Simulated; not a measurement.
# Cu2S2, HSE06: a self-consistent calculation at fixed positions

Program: an electronic-structure code (development build), plane waves with its own PAW datasets. The cell is a known structure type with other elements put in, at an estimated volume. It was generated, and needn't be a real material.

## Input

Lengths are in Å, energies in eV and positions fractional. Keys for the starting density, mixing and convergence are left out.

```yaml
crystal:
  lattice:
    - [1.867209, 3.234098, 0.0]
    - [-1.867209, 3.234098, 0.0]
    - [0.0, 0.0, 6.108727]
  atoms:
    - { symbol: Cu, position: [0.33333, 0.33334, 0.0], spin: 1.0 }
    - { symbol: Cu, position: [0.66666, 0.66667, 0.5], spin: 1.0 }
    - { symbol: S, position: [0.33333, 0.33334, 0.385] }
    - { symbol: S, position: [0.66666, 0.66667, 0.885] }
kpoints:
  mp_grid: { grid: [3, 3, 2], shift: [0, 0, 0] }
magnetization:
  spin_polarized: true
scf:
  occupations: { method: fermi_dirac }
hamiltonian:
  pseudopotentials: { kind: paw }
  xc: hse06
basis:
  ecutwfc: 420
```

## Result

The hybrid ran on the mesh above. Its free energy and density were then corrected to a 6×6×3 mesh, by adding the change that a PBE run showed between the two meshes.

- Free energy: -15053.6734 eV per cell, -3763.4184 eV per atom (its zero depends on the PAW datasets)
- Valence electrons: 50
- k-points at the start of the run: 6
- Spin: collinear
- Total spin moment of the cell: about -0.3 μB

Electrons near each atom are the smooth valence density's integral over a sphere (radii in Å: Cu 1.40, S 1.32). The spheres may overlap, only waves up to 11 Å⁻¹ are summed, and the values aren't ionic charges. The spin moments are the program's own, from other spheres that don't overlap.

| Atom | Electrons | Spin moment, μB |
|---|---|---|
| Cu 1 | 18.82 | -0.06 |
| Cu 2 | 18.82 | -0.06 |
| S 3 | 5.37 | -0.06 |
| S 4 | 5.37 | -0.06 |

Long-wave Fourier components of the smooth valence density, as its integral over the cell times exp(-iG·r), in electrons:

| h k l | d, Å | Re | Im |
|---|---|---|---|
| 0 1 0 | 3.234 | -17.9 | 0.00 |
| 1 1 0 | 3.234 | -17.9 | 0.00 |
| 1 0 0 | 3.234 | -17.9 | 0.00 |
| 0 0 2 | 3.054 | 30.0 | 5.27 |
| 0 1 1 | 2.858 | -2.69 | -21.6 |
| 0 1 -1 | 2.858 | 2.69 | -21.6 |
| 1 1 1 | 2.858 | 2.69 | 21.6 |
| 1 1 -1 | 2.858 | -2.69 | 21.6 |
| 1 0 1 | 2.858 | -2.69 | -21.6 |
| 1 0 -1 | 2.858 | 2.69 | -21.6 |
| 0 1 2 | 2.221 | -12.5 | -1.20 |
| 0 1 -2 | 2.221 | -12.5 | 1.20 |
| 1 1 2 | 2.221 | -12.5 | -1.20 |
| 1 1 -2 | 2.221 | -12.5 | 1.20 |

This state isn't known to be the ground state.
